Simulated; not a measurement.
# ZnCo3N, r2SCAN with spin-orbit coupling: a self-consistent calculation at fixed positions

Program: an electronic-structure code (development build), plane waves with its own PAW datasets. The cell is a known structure type with other elements put in, at an estimated volume. It was generated, and needn't be a real material.

## Input

Lengths are in Å, energies in eV and positions fractional. Keys for the starting density, mixing and convergence are left out.

```yaml
crystal:
  lattice:
    - [3.651348, 0.0, 0.0]
    - [0.0, 3.651348, 0.0]
    - [0.0, 0.0, 3.651348]
  atoms:
    - { symbol: Zn, position: [0.0, 0.0, 0.0] }
    - { symbol: Co, position: [0.0, 0.5, 0.5], spin: 3, spin_axis: [0.0, 0.0, 1.0] }
    - { symbol: Co, position: [0.5, 0.0, 0.5], spin: 3, spin_axis: [0.0, 0.0, 1.0] }
    - { symbol: Co, position: [0.5, 0.5, 0.0], spin: 3, spin_axis: [0.0, 0.0, 1.0] }
    - { symbol: "N", position: [0.5, 0.5, 0.5] }
kpoints:
  mp_grid: { grid: [5, 5, 5], shift: [0.5, 0.5, 0.5] }
magnetization:
  noncollinear: true
  spin_orbit: true
scf:
  occupations: { method: fermi_dirac }
hamiltonian:
  pseudopotentials: { kind: paw_fr }
  xc: r2scan
basis:
  ecutwfc: 500
```

## Result

- Free energy: -19098.9228 eV per cell, -3819.7846 eV per atom (its zero depends on the PAW datasets)
- Energy extrapolated to zero smearing: -19098.8748 eV per cell
- Valence electrons: 68
- k-points at the start of the run: 18
- Spin: spinor wavefunctions
- Total spin moment of the cell: about (0.0, 0.0, 3.5) μB

Electrons near each atom are the smooth valence density's integral over a sphere (radii in Å: Zn 1.40, Co 1.39, N 1.02). The spheres may overlap, only waves up to 11 Å⁻¹ are summed, and the values aren't ionic charges. The spin moments are the program's own, under a smooth weight round each atom that overlaps its neighbours', so an atom can show some of a neighbour's spin and they needn't add up to the total.

| Atom | Electrons | Spin moment (x, y, z), μB |
|---|---|---|
| Zn 1 | 11.72 | 0.00, 0.00, -0.06 |
| Co 2 | 17.74 | 0.00, 0.00, 1.17 |
| Co 3 | 17.74 | 0.00, 0.00, 1.17 |
| Co 4 | 17.73 | 0.00, 0.00, 1.18 |
| N 5 | 5.47 | 0.00, 0.00, 0.54 |

Long-wave Fourier components of the smooth valence density, as its integral over the cell times exp(-iG·r), in electrons:

| h k l | d, Å | Re | Im |
|---|---|---|---|
| 0 0 1 | 3.651 | -8.15 | 0.00 |
| 0 1 0 | 3.651 | -8.15 | 0.00 |
| 1 0 0 | 3.651 | -8.15 | 0.00 |
| 0 1 1 | 2.582 | -1.01 | 0.00 |
| 0 1 -1 | 2.582 | -1.01 | 0.00 |
| 1 0 1 | 2.582 | -1.01 | 0.00 |
| 1 0 -1 | 2.582 | -1.01 | 0.00 |
| 1 1 0 | 2.582 | -1.01 | 0.00 |
| 1 -1 0 | 2.582 | -1.01 | 0.00 |
| 1 1 1 | 2.108 | 34.4 | 0.00 |
| 1 1 -1 | 2.108 | 34.4 | 0.00 |
| 1 -1 1 | 2.108 | 34.4 | 0.00 |
| 1 -1 -1 | 2.108 | 34.4 | 0.00 |
| 0 0 2 | 1.826 | 34.1 | 0.00 |

This state isn't known to be the ground state.
